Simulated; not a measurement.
# Bi2Ba2S8B2, revPBE: a self-consistent calculation at fixed positions

Program: an electronic-structure code (development build), plane waves with its own PAW datasets. The cell is strained, with displaced atoms. It was generated, and needn't be a real material.

## Input

Lengths are in Å, energies in eV and positions fractional. Keys for the starting density, mixing and convergence are left out.

```yaml
crystal:
  lattice:
    - [0.061572, 6.175958, 0.032513]
    - [7.48967, -3.014096, -0.062752]
    - [1.571694, -0.023556, -7.325832]
  atoms:
    - { symbol: Bi, position: [0.442226, 0.915841, 0.287582] }
    - { symbol: Bi, position: [0.549585, 0.098676, 0.733058] }
    - { symbol: Ba, position: [0.804533, 0.630609, 0.692066] }
    - { symbol: Ba, position: [0.192616, 0.359494, 0.302757] }
    - { symbol: S, position: [0.363725, 0.690909, 0.526431] }
    - { symbol: S, position: [0.654977, 0.322355, 0.43678] }
    - { symbol: S, position: [0.996565, 0.957241, 0.325611] }
    - { symbol: S, position: [0.047388, 0.094024, 0.678215] }
    - { symbol: S, position: [0.600903, 0.746581, 0.051252] }
    - { symbol: S, position: [0.873465, 0.268723, 0.922249] }
    - { symbol: S, position: [0.366072, 0.27535, 0.930414] }
    - { symbol: S, position: [0.075563, 0.70708, 0.087135] }
    - { symbol: B, position: [0.925846, 0.804759, 0.165478] }
    - { symbol: B, position: [0.083019, 0.19908, 0.851708] }
kpoints:
  mp_grid: { grid: [3, 3, 3], shift: [0.5, 0.5, 0.5] }
magnetization:
  spin_polarized: false
scf:
  occupations: { method: cold, width: 0.0226 }
  lower_state_search: "off"
hamiltonian:
  pseudopotentials: { kind: paw }
  xc: revpbe
basis:
  ecutwfc: 420
```

## Result

- Free energy: -44288.3058 eV per cell, -3163.4504 eV per atom (its zero depends on the PAW datasets)
- Energy extrapolated to zero smearing: -44288.3058 eV per cell
- Valence electrons: 104
- k-points at the start of the run: 14
- Spin: not polarised

Electrons near each atom are the smooth valence density's integral over a sphere (radii in Å: Bi 1.40, Ba 1.40, S 1.32, B 1.15). The spheres may overlap, only waves up to 11 Å⁻¹ are summed, and the values aren't ionic charges.

| Atom | Electrons |
|---|---|
| Bi 1 | 12.89 |
| Bi 2 | 12.74 |
| Ba 3 | 7.33 |
| Ba 4 | 7.37 |
| S 5 | 5.57 |
| S 6 | 5.33 |
| S 7 | 5.52 |
| S 8 | 5.70 |
| S 9 | 5.30 |
| S 10 | 5.66 |
| S 11 | 5.57 |
| S 12 | 5.74 |
| B 13 | 3.41 |
| B 14 | 3.83 |

Long-wave Fourier components of the smooth valence density, as the integral over the cell of the density times exp(-iG·r), in electrons:

| h k l | d, Å | Re | Im |
|---|---|---|---|
| 0 1 0 | 7.342 | 15.4 | -2.83 |
| 0 0 1 | 7.316 | -2.92 | -0.84 |
| 0 1 1 | 5.853 | 14.2 | -1.28 |
| 1 0 0 | 5.737 | -9.85 | -1.11 |
| 1 -1 0 | 5.649 | -8.62 | -0.90 |
| 0 1 -1 | 4.700 | -16.9 | -0.16 |
| 1 0 1 | 4.687 | -7.91 | 0.25 |
| 1 -1 -1 | 4.686 | -3.69 | -0.33 |
| 1 0 -1 | 4.359 | 17.8 | 2.10 |
| 1 -1 1 | 4.283 | 10.8 | 1.53 |
| 1 1 0 | 3.877 | -10.1 | -2.14 |
| 1 -2 0 | 3.796 | -10.8 | 1.20 |
| 1 1 1 | 3.685 | -9.78 | 1.42 |
| 0 2 0 | 3.671 | -10.0 | -1.81 |

This state isn't known to be the ground state.
